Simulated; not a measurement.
# Se4HgIn2, PBE: a self-consistent calculation at fixed positions

Program: an electronic-structure code (development build), plane waves with its own PAW datasets. The cell is strained, with displaced atoms. It was generated, and needn't be a real material.

## Input

Lengths are in Å, energies in eV and positions fractional. Keys for the starting density, mixing and convergence are left out.

```yaml
crystal:
  lattice:
    - [0.151417, 5.772202, -0.070515]
    - [5.757308, 0.151417, -0.059128]
    - [3.014885, 3.033988, -6.075504]
  atoms:
    - { symbol: Se, position: [0.359523, 0.401956, 0.70513] }
    - { symbol: Se, position: [0.504737, 0.038319, 0.296838] }
    - { symbol: Se, position: [0.907295, 0.875932, 0.717062] }
    - { symbol: Se, position: [0.093076, 0.64042, 0.29898] }
    - { symbol: Hg, position: [0.024231, 0.019289, 0.972152] }
    - { symbol: In, position: [0.773075, 0.203423, 0.54292] }
    - { symbol: In, position: [0.505094, 0.474937, 0.999609] }
kpoints:
  mp_grid: { grid: [4, 4, 3], shift: [0.5, 0.5, 0.0] }
magnetization:
  spin_polarized: false
scf:
  occupations: { method: fermi_dirac }
  lower_state_search: "off"
hamiltonian:
  pseudopotentials: { kind: paw }
  xc: pbe
basis:
  ecutwfc: 420
```

## Result

- Free energy: -46885.9063 eV per cell, -6697.9866 eV per atom (its zero depends on the PAW datasets)
- Energy extrapolated to zero smearing: -46885.9053 eV per cell
- Valence electrons: 110
- k-points at the start of the run: 24
- Spin: not polarised

Electrons near each atom are the smooth valence density's integral over a sphere (radii in Å: Se 1.40, Hg 1.40, In 1.40). The spheres may overlap, only waves up to 11 Å⁻¹ are summed, and the values aren't ionic charges.

| Atom | Electrons |
|---|---|
| Se 1 | 15.03 |
| Se 2 | 14.86 |
| Se 3 | 15.36 |
| Se 4 | 14.93 |
| Hg 5 | 18.63 |
| In 6 | 11.80 |
| In 7 | 11.34 |

Long-wave Fourier components of the smooth valence density, as the integral over the cell of the density times exp(-iG·r), in electrons:

| h k l | d, Å | Re | Im |
|---|---|---|---|
| 0 0 1 | 6.008 | 2.16 | 6.27 |
| 1 0 1 | 5.246 | -1.33 | -0.09 |
| 0 1 1 | 5.227 | 11.4 | 1.89 |
| 1 0 0 | 5.151 | 8.08 | -2.24 |
| 0 1 0 | 5.149 | 12.6 | -4.49 |
| 1 1 1 | 4.182 | 9.33 | 6.47 |
| 1 -1 0 | 3.969 | 15.8 | -3.82 |
| 1 1 2 | 3.483 | 40.0 | -42.6 |
| 1 1 0 | 3.383 | 20.3 | 36.6 |
| 1 0 2 | 3.326 | 10.7 | 14.9 |
| 0 1 2 | 3.317 | -3.68 | -9.24 |
| 1 -1 1 | 3.316 | 22.4 | 39.8 |
| 1 -1 -1 | 3.308 | 36.6 | -47.4 |
| 0 1 -1 | 3.257 | -3.78 | 4.54 |

This state isn't known to be the ground state.
